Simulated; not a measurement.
# O8H4P2Cs2, r2SCAN: a self-consistent calculation at fixed positions

Program: an electronic-structure code (development build), plane waves with its own PAW datasets. The cell is a crystal's, with a point defect. It was generated, and needn't be a real material.

## Input

Lengths are in Å, energies in eV and positions fractional. Keys for the starting density, mixing and convergence are left out.

```yaml
crystal:
  lattice:
    - [7.552106, -0.285498, 0.411624]
    - [-0.230325, 6.778801, 0.157848]
    - [-1.176744, 0.16858, 4.776618]
  atoms:
    - { symbol: O, position: [0.316897, 0.748855, 0.85247] }
    - { symbol: O, position: [0.682508, 0.252796, 0.15191] }
    - { symbol: H, position: [0.359909, 0.756592, 0.20198] }
    - { symbol: H, position: [0.644466, 0.248291, 0.804864] }
    - { symbol: P, position: [0.231446, 0.746998, 0.518018] }
    - { symbol: O, position: [0.753763, 0.254393, 0.464233] }
    - { symbol: O, position: [0.392312, 0.738141, 0.372943] }
    - { symbol: O, position: [0.605658, 0.25844, 0.621306] }
    - { symbol: H, position: [0.003007, 0.495861, 0.496918] }
    - { symbol: H, position: [0.008444, 0.006529, 0.502553] }
    - { symbol: O, position: [0.124673, 0.550757, 0.428134] }
    - { symbol: O, position: [0.87772, 0.050829, 0.568355] }
    - { symbol: O, position: [0.866479, 0.454702, 0.573559] }
    - { symbol: P, position: [0.119683, 0.946836, 0.413322] }
    - { symbol: Cs, position: [0.270447, 0.251908, 0.020408] }
    - { symbol: Cs, position: [0.735062, 0.751338, 0.962429] }
kpoints:
  mp_grid: { grid: [3, 3, 4], shift: [0.5, 0.0, 0.5] }
magnetization:
  spin_polarized: false
scf:
  occupations: { method: fermi_dirac }
  lower_state_search: "off"
hamiltonian:
  pseudopotentials: { kind: paw }
  xc: r2scan
total_charge: -1
basis:
  ecutwfc: 500
```

## Result

- Free energy: -17479.2386 eV per cell, -1092.4524 eV per atom (its zero depends on the PAW datasets)
- Energy extrapolated to zero smearing: -17479.1723 eV per cell
- Valence electrons: 81
- k-points at the start of the run: 18
- Spin: not polarised

Electrons near each atom are the smooth valence density's integral over a sphere (radii in Å: O 0.95, H 0.66, P 1.39, Cs 1.40). The spheres may overlap, only waves up to 11 Å⁻¹ are summed, and the values aren't ionic charges.

| Atom | Electrons |
|---|---|
| O 1 | 5.79 |
| O 2 | 5.55 |
| H 3 | 1.49 |
| H 4 | 1.27 |
| P 5 | 8.98 |
| O 6 | 5.57 |
| O 7 | 6.24 |
| O 8 | 5.92 |
| H 9 | 1.05 |
| H 10 | 1.15 |
| O 11 | 6.05 |
| O 12 | 5.60 |
| O 13 | 5.64 |
| P 14 | 6.03 |
| Cs 15 | 6.72 |
| Cs 16 | 6.71 |

Long-wave Fourier components of the smooth valence density, as its integral over the cell times exp(-iG·r), in electrons:

| h k l | d, Å | Re | Im |
|---|---|---|---|
| 1 0 0 | 7.422 | 1.24 | 2.61 |
| 0 1 0 | 6.758 | -2.52 | -1.72 |
| 1 -1 0 | 5.152 | -19.4 | 0.76 |
| 1 1 0 | 4.856 | 18.7 | 1.22 |
| 0 0 1 | 4.829 | -17.0 | 0.07 |
| 1 0 -1 | 4.436 | -7.74 | -4.00 |
| 0 1 1 | 4.031 | 1.97 | 3.36 |
| 1 -1 -1 | 3.860 | 16.6 | -2.95 |
| 0 1 -1 | 3.834 | 2.79 | 1.96 |
| 1 0 1 | 3.746 | -14.6 | -3.39 |
| 2 0 0 | 3.711 | -18.6 | 2.18 |
| 1 1 -1 | 3.574 | -15.5 | -0.27 |
| 0 2 0 | 3.379 | -18.8 | -1.32 |
| 2 -1 0 | 3.337 | 10.9 | 0.05 |

This state isn't known to be the ground state.
